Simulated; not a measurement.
# Ge7Ca3Na2, PBE with spin-orbit coupling: a self-consistent calculation at fixed positions

Program: an electronic-structure code (development build), plane waves with its own PAW datasets. The cell is a known structure type with other elements put in, at an estimated volume. It was generated, and needn't be a real material.

## Input

Lengths are in Å, energies in eV and positions fractional. Keys for the starting density, mixing and convergence are left out.

```yaml
crystal:
  lattice:
    - [0.0, 4.282698, 0.0]
    - [4.282698, 0.0, 0.0]
    - [2.141349, 2.141349, -11.29126]
  atoms:
    - { symbol: Ge, position: [0.0, 0.0, 0.0] }
    - { symbol: Ca, position: [0.3114, 0.3114, 0.3772] }
    - { symbol: Ca, position: [0.6886, 0.6886, 0.6228] }
    - { symbol: Ge, position: [0.5872, 0.0872, 0.8256] }
    - { symbol: Ge, position: [0.0872, 0.5872, 0.8256] }
    - { symbol: Ge, position: [0.4128, 0.9128, 0.1744] }
    - { symbol: Ge, position: [0.9128, 0.4128, 0.1744] }
    - { symbol: Na, position: [0.0987, 0.0987, 0.8026] }
    - { symbol: Na, position: [0.9013, 0.9013, 0.1974] }
    - { symbol: Ge, position: [0.1999, 0.1999, 0.6002] }
    - { symbol: Ge, position: [0.8001, 0.8001, 0.3998] }
    - { symbol: Ca, position: [0.5, 0.5, 0.0] }
kpoints:
  mp_grid: { grid: [4, 4, 2], shift: [0.5, 0.5, 0.5] }
magnetization:
  noncollinear: true
  spin_orbit: true
scf:
  occupations: { method: fermi_dirac }
hamiltonian:
  pseudopotentials: { kind: paw_fr }
  xc: pbe
basis:
  ecutwfc: 420
```

## Result

- Free energy: -38476.9144 eV per cell, -3206.4095 eV per atom (its zero depends on the PAW datasets)
- Energy extrapolated to zero smearing: -38476.8286 eV per cell
- Valence electrons: 146
- k-points at the start of the run: 10
- Spin: spinor wavefunctions, with every site's spin moment under 0.01 μB

Electrons near each atom are the smooth valence density's integral over a sphere (radii in Å: Ge 1.40, Ca 1.40, Na 1.40). The spheres may overlap, only waves up to 11 Å⁻¹ are summed, and the values aren't ionic charges.

| Atom | Electrons |
|---|---|
| Ge 1 | 13.05 |
| Ca 2 | 8.70 |
| Ca 3 | 8.70 |
| Ge 4 | 13.09 |
| Ge 5 | 13.09 |
| Ge 6 | 13.09 |
| Ge 7 | 13.09 |
| Na 8 | 10.07 |
| Na 9 | 10.07 |
| Ge 10 | 12.97 |
| Ge 11 | 12.97 |
| Ca 12 | 8.68 |

Long-wave Fourier components of the smooth valence density, as its integral over the cell times exp(-iG·r), in electrons:

| h k l | d, Å | Re | Im |
|---|---|---|---|
| 0 0 1 | 11.291 | 17.9 | 0.00 |
| 0 0 2 | 5.646 | -12.8 | 0.00 |
| 0 1 0 | 4.208 | 18.0 | 0.00 |
| 0 1 1 | 4.208 | 18.0 | 0.00 |
| 1 0 0 | 4.208 | 18.0 | 0.00 |
| 1 0 1 | 4.208 | 18.0 | 0.00 |
| 0 0 3 | 3.764 | -21.6 | 0.00 |
| 0 1 2 | 3.722 | -5.33 | 0.00 |
| 0 1 -1 | 3.722 | -5.33 | 0.00 |
| 1 0 2 | 3.722 | -5.33 | 0.00 |
| 1 0 -1 | 3.722 | -5.33 | 0.00 |
| 0 1 3 | 3.108 | -0.37 | 0.00 |
| 0 1 -2 | 3.108 | -0.36 | 0.00 |
| 1 0 3 | 3.108 | -0.37 | 0.00 |

This state isn't known to be the ground state.
